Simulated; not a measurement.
# SbIn, PBE: a self-consistent calculation at fixed positions

Program: an electronic-structure code (development build), plane waves with its own PAW datasets. The system is an isolated atom, molecule or cluster in a periodic box.

## Input

Lengths are in Å, energies in eV and positions fractional. Keys for the starting density, mixing and convergence are left out.

```yaml
crystal:
  lattice:
    - [9.225124, 0.0, 0.0]
    - [0.0, 9.52685, 0.0]
    - [0.0, 0.0, 11.561526]
  atoms:
    - { symbol: Sb, position: [0.490642587, 0.481855254, 0.631730715], spin: 1.0 }
    - { symbol: In, position: [0.509357413, 0.518144746, 0.368269285], spin: 1.0 }
kpoints:
  mp_grid: { grid: [1, 1, 1], shift: [0.0, 0.0, 0.0] }
magnetization:
  spin_polarized: true
scf:
  occupations: { method: gaussian, width: 0.0549 }
hamiltonian:
  pseudopotentials: { kind: paw }
  xc: pbe
basis:
  ecutwfc: 420
```

## Result

- Free energy: -12079.1670 eV per cell, -6039.5835 eV per atom (its zero depends on the PAW datasets)
- Energy extrapolated to zero smearing: -12079.1670 eV per cell
- Valence electrons: 28
- k-points at the start of the run: 1
- Spin: collinear
- Total spin moment of the cell: about 2.0 μB

Electrons near each atom are the smooth valence density's integral over a sphere (radii in Å: Sb 1.40, In 1.40). The spheres may overlap, only waves up to 11 Å⁻¹ are summed, and the values aren't ionic charges. The spin moments are the program's own, from other spheres that don't overlap.

| Atom | Electrons | Spin moment, μB |
|---|---|---|
| Sb 1 | 12.90 | 0.84 |
| In 2 | 11.26 | 0.02 |

Long-wave Fourier components of the smooth valence density, as its integral over the cell times exp(-iG·r), in electrons:

| h k l | d, Å | Re | Im |
|---|---|---|---|
| 0 0 1 | 11.562 | -18.0 | 1.64 |
| 0 1 0 | 9.527 | -26.1 | -0.24 |
| 1 0 0 | 9.225 | -26.1 | -0.12 |
| 0 1 1 | 7.352 | 18.9 | -1.31 |
| 0 1 -1 | 7.352 | 14.7 | 1.64 |
| 1 0 1 | 7.211 | 17.9 | -1.38 |
| 1 0 -1 | 7.211 | 15.7 | 1.55 |
| 1 1 0 | 6.627 | 24.2 | 0.33 |
| 1 -1 0 | 6.627 | 24.5 | -0.10 |
| 0 0 2 | 5.781 | -2.01 | -1.98 |
| 1 1 1 | 5.750 | -18.7 | 1.10 |
| 1 1 -1 | 5.750 | -12.6 | -1.55 |
| 1 -1 1 | 5.750 | -14.9 | 1.42 |
| 1 -1 -1 | 5.750 | -16.8 | -1.27 |

This state isn't known to be the ground state.
